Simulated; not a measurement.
# YZn, PBE: a self-consistent calculation at fixed positions

Program: an electronic-structure code (development build), plane waves with its own PAW datasets. The cell is a known structure type with other elements put in, then strained and with its atoms displaced. It was generated, and needn't be a real material.

## Input

Lengths are in Å, energies in eV and positions fractional. Keys for the starting density, mixing and convergence are left out.

```yaml
crystal:
  lattice:
    - [3.425802, 0.015802, -0.042346]
    - [0.015802, 3.551855, -0.098242]
    - [-0.042346, -0.098242, 3.762929]
  atoms:
    - { symbol: "Y", position: [0.490221, 0.595465, 0.542482] }
    - { symbol: Zn, position: [0.013856, 0.970361, 0.971036] }
kpoints:
  mp_grid: { grid: [5, 5, 5], shift: [0.0, 0.5, 0.0] }
magnetization:
  spin_polarized: false
scf:
  occupations: { method: gaussian, width: 0.0165 }
  lower_state_search: "off"
hamiltonian:
  pseudopotentials: { kind: paw }
  xc: pbe
basis:
  ecutwfc: 420
```

## Result

- Free energy: -7167.9001 eV per cell, -3583.9501 eV per atom (its zero depends on the PAW datasets)
- Energy extrapolated to zero smearing: -7167.8999 eV per cell
- Valence electrons: 23
- k-points at the start of the run: 63
- Spin: not polarised

Electrons near each atom are the smooth valence density's integral over a sphere (radii in Å: Y 1.40, Zn 1.40). The spheres may overlap, only waves up to 11 Å⁻¹ are summed, and the values aren't ionic charges.

| Atom | Electrons |
|---|---|
| Y 1 | 8.94 |
| Zn 2 | 11.33 |

Long-wave Fourier components of the smooth valence density, as its integral over the cell times exp(-iG·r), in electrons:

| h k l | d, Å | Re | Im |
|---|---|---|---|
| 0 0 1 | 3.758 | 2.97 | 3.49 |
| 0 1 0 | 3.548 | 3.93 | 5.27 |
| 1 0 0 | 3.425 | 3.05 | -1.17 |
| 0 1 -1 | 2.652 | 12.0 | -1.42 |
| 1 0 -1 | 2.561 | 11.4 | -0.70 |
| 0 1 1 | 2.514 | 9.69 | -0.42 |
| 1 0 1 | 2.503 | 11.5 | -0.10 |
| 1 1 0 | 2.474 | 10.9 | -1.32 |
| 1 -1 0 | 2.454 | 10.3 | 0.44 |
| 1 1 -1 | 2.120 | 3.44 | 0.33 |
| 1 -1 1 | 2.074 | 3.57 | -1.80 |
| 1 -1 -1 | 2.036 | 3.87 | -5.24 |
| 1 1 1 | 2.017 | 4.00 | 3.90 |
| 0 0 2 | 1.879 | 7.77 | 0.88 |

This state isn't known to be the ground state.
